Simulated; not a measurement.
# DyTe, r2SCAN: a self-consistent calculation at fixed positions

Program: an electronic-structure code (development build), plane waves with its own PAW datasets. The cell is a known structure type with other elements put in, at an estimated volume. It was generated, and needn't be a real material.

## Input

Lengths are in Å, energies in eV and positions fractional. Keys for the starting density, mixing and convergence are left out.

```yaml
crystal:
  lattice:
    - [0.0, 3.17629133, 3.17629133]
    - [3.17629133, 0.0, 3.17629133]
    - [3.17629133, 3.17629133, 0.0]
  atoms:
    - { symbol: Dy, position: [0.0, 0.0, 0.0], spin: 4.0 }
    - { symbol: Te, position: [0.5, 0.5, 0.5] }
kpoints:
  mp_grid: { grid: [5, 5, 5], shift: [0.0, 0.0, 0.0] }
magnetization:
  spin_polarized: true
scf:
  occupations: { method: fermi_dirac, width: 0.0171 }
hamiltonian:
  pseudopotentials: { kind: paw }
  xc: r2scan
basis:
  ecutwfc: 500
```

## Result

- Free energy: -17616.5765 eV per cell, -8808.2883 eV per atom (its zero depends on the PAW datasets)
- Energy extrapolated to zero smearing: -17616.5741 eV per cell
- Valence electrons: 36
- k-points at the start of the run: 63 (the crystal's symmetry wasn't imposed)
- Spin: collinear
- Total spin moment of the cell: about 4.4 μB

Electrons near each atom are the smooth valence density's integral over a sphere (radii in Å: Dy 1.40, Te 1.40). The spheres may overlap, only waves up to 11 Å⁻¹ are summed, and the values aren't ionic charges. The spin moments are the program's own, from other spheres that don't overlap.

| Atom | Electrons | Spin moment, μB |
|---|---|---|
| Dy 1 | 17.81 | 4.37 |
| Te 2 | 14.29 | -0.03 |

Long-wave Fourier components of the smooth valence density, as its integral over the cell times exp(-iG·r), in electrons:

| h k l | d, Å | Re | Im |
|---|---|---|---|
| 0 1 0 | 3.668 | 3.27 | 0.00 |
| 1 0 0 | 3.668 | 3.27 | 0.00 |
| 0 0 1 | 3.668 | 3.27 | 0.00 |
| 1 1 1 | 3.668 | 3.27 | 0.00 |
| 1 1 0 | 3.176 | 23.0 | 0.00 |
| 0 1 1 | 3.176 | 23.0 | 0.00 |
| 1 0 1 | 3.176 | 23.1 | 0.00 |
| 1 -1 0 | 2.246 | 16.9 | 0.00 |
| 0 1 -1 | 2.246 | 16.9 | 0.00 |
| 1 0 -1 | 2.246 | 16.9 | 0.00 |
| 1 2 1 | 2.246 | 16.9 | 0.00 |
| 2 1 1 | 2.246 | 16.9 | 0.00 |
| 1 1 2 | 2.246 | 16.9 | 0.00 |
| 0 2 1 | 1.915 | 2.72 | 0.00 |

This state isn't known to be the ground state. An open f shell has many self-consistent states, and a run often ends in a higher one.
